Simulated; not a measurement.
# Cu4Pb2O4, PBE +U: a self-consistent calculation at fixed positions

Program: an electronic-structure code (development build), plane waves with its own PAW datasets. The cell matches entry 1535315 of the Crystallography Open Database, at 0.969 times its volume per atom.

## Input

Lengths are in Å, energies in eV and positions fractional. Keys for the starting density, mixing and convergence are left out.

```yaml
crystal:
  lattice:
    - [4.06867986, 4.1017835, 0.0]
    - [4.06867986, -4.1017835, 0.0]
    - [4.03072696, 0.0, -4.38015097]
  atoms:
    - { symbol: Cu, position: [0.0, 0.0, 0.0] }
    - { symbol: Cu, position: [0.0, 0.0, 0.5] }
    - { symbol: Pb, position: [0.3725, 0.6275, 0.75] }
    - { symbol: Pb, position: [0.6275, 0.3725, 0.25] }
    - { symbol: O, position: [0.3541, 0.9875, 0.7899] }
    - { symbol: O, position: [0.0125, 0.6459, 0.7101] }
    - { symbol: O, position: [0.6459, 0.0125, 0.2101] }
    - { symbol: O, position: [0.9875, 0.3541, 0.2899] }
    - { symbol: Cu, position: [0.5, 0.0, 0.0] }
    - { symbol: Cu, position: [0.0, 0.5, 0.5] }
kpoints:
  mp_grid: { grid: [4, 4, 4], shift: [0.0, 0.0, 0.5] }
magnetization:
  spin_polarized: true
scf:
  occupations: { method: gaussian, width: 0.0122 }
hamiltonian:
  pseudopotentials: { kind: paw }
  xc: pbe
  hubbard:
    projectors: all-electron-ortho-atomic
    sites: [{ species: Cu, l: d, u: 4.06, j: 0.77 }]
basis:
  ecutwfc: 420
```

## Result

- Free energy: -52578.0145 eV per cell, -5257.8015 eV per atom (its zero depends on the PAW datasets)
- Energy extrapolated to zero smearing: -52578.0145 eV per cell
- Valence electrons: 128
- k-points at the start of the run: 20
- Spin: collinear, with every site's spin moment under 0.01 μB

Electrons near each atom are the smooth valence density's integral over a sphere (radii in Å: Cu 1.40, Pb 1.40, O 0.95). The spheres may overlap, only waves up to 11 Å⁻¹ are summed, and the values aren't ionic charges.

| Atom | Electrons |
|---|---|
| Cu 1 | 19.02 |
| Cu 2 | 19.02 |
| Pb 3 | 12.00 |
| Pb 4 | 12.00 |
| O 5 | 5.73 |
| O 6 | 5.73 |
| O 7 | 5.73 |
| O 8 | 5.73 |
| Cu 9 | 19.07 |
| Cu 10 | 19.07 |

Long-wave Fourier components of the smooth valence density, as the integral over the cell of the density times exp(-iG·r), in electrons:

| h k l | d, Å | Re | Im |
|---|---|---|---|
| 1 0 0 | 4.837 | 23.3 | 0.00 |
| 0 1 0 | 4.837 | 23.3 | 0.00 |
| 0 1 1 | 4.809 | 13.9 | 0.00 |
| 1 0 1 | 4.809 | -13.9 | 0.00 |
| 1 -1 0 | 4.102 | -14.3 | 0.00 |
| 1 -1 -1 | 2.994 | 2.09 | 0.00 |
| 1 -1 1 | 2.994 | -2.09 | 0.00 |
| 1 1 0 | 2.994 | 5.26 | 0.00 |
| 1 1 2 | 2.968 | 0.65 | 0.00 |
| 0 2 1 | 2.889 | 23.9 | 0.00 |
| 2 0 1 | 2.889 | -23.9 | 0.00 |
| 0 1 -1 | 2.613 | 46.3 | 0.00 |
| 1 0 -1 | 2.613 | -46.3 | 0.00 |
| 0 1 2 | 2.600 | 36.0 | 0.00 |

This state isn't known to be the ground state.
